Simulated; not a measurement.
# GaK3, a composed functional: a self-consistent calculation at fixed positions

Program: an electronic-structure code (development build), plane waves with its own PAW datasets. The cell is a known structure type with other elements put in, at an estimated volume. It was generated, and needn't be a real material.

## Input

Lengths are in Å, energies in eV and positions fractional. Keys for the starting density, mixing and convergence are left out.

```yaml
crystal:
  lattice:
    - [0.0, 5.640288, 0.0]
    - [5.640288, 0.0, 0.0]
    - [2.820144, 2.820144, -5.464628]
  atoms:
    - { symbol: Ga, position: [0.0, 0.0, 0.0] }
    - { symbol: K, position: [0.5, 0.5, 0.0] }
    - { symbol: K, position: [0.25, 0.75, 0.5] }
    - { symbol: K, position: [0.75, 0.25, 0.5] }
kpoints:
  mp_grid: { grid: [2, 2, 2], shift: [0, 0, 0] }
magnetization:
  spin_polarized: false
scf:
  occupations: { method: fermi_dirac }
hamiltonian:
  pseudopotentials: { kind: paw }
  xc:
    exchange: pbe
    correlation: pbe
    exx: { coeff: 0.277, omega: 0.24 }
basis:
  ecutwfc: 420
```

## Result

The hybrid ran on the mesh above. Its free energy and density were then corrected to a 4×4×4 mesh, by adding the change that a PBE run showed between the two meshes.

- Free energy: -8398.9941 eV per cell, -2099.7485 eV per atom (its zero depends on the PAW datasets)
- Valence electrons: 40
- k-points at the start of the run: 4
- Spin: not polarised

Electrons near each atom are the smooth valence density's integral over a sphere (radii in Å: Ga 1.40, K 1.40). The spheres may overlap, only waves up to 11 Å⁻¹ are summed, and the values aren't ionic charges.

| Atom | Electrons |
|---|---|
| Ga 1 | 11.59 |
| K 2 | 7.81 |
| K 3 | 7.82 |
| K 4 | 7.82 |

Long-wave Fourier components of the smooth valence density, as its integral over the cell times exp(-iG·r), in electrons:

| h k l | d, Å | Re | Im |
|---|---|---|---|
| 0 0 1 | 5.465 | 4.36 | 0.00 |
| 0 1 0 | 5.012 | 4.37 | 0.00 |
| 0 1 1 | 5.012 | 4.37 | 0.00 |
| 1 0 0 | 5.012 | 4.37 | 0.00 |
| 1 0 1 | 5.012 | 4.37 | 0.00 |
| 1 1 1 | 3.988 | 4.12 | 0.00 |
| 1 -1 0 | 3.988 | 4.12 | 0.00 |
| 1 1 0 | 3.221 | 25.3 | 0.00 |
| 1 1 2 | 3.221 | 25.3 | 0.00 |
| 1 -1 1 | 3.221 | 25.3 | 0.00 |
| 1 -1 -1 | 3.221 | 25.3 | 0.00 |
| 0 1 2 | 3.060 | 3.82 | 0.00 |
| 0 1 -1 | 3.060 | 3.82 | 0.00 |
| 1 0 2 | 3.060 | 3.82 | 0.00 |

This state isn't known to be the ground state.
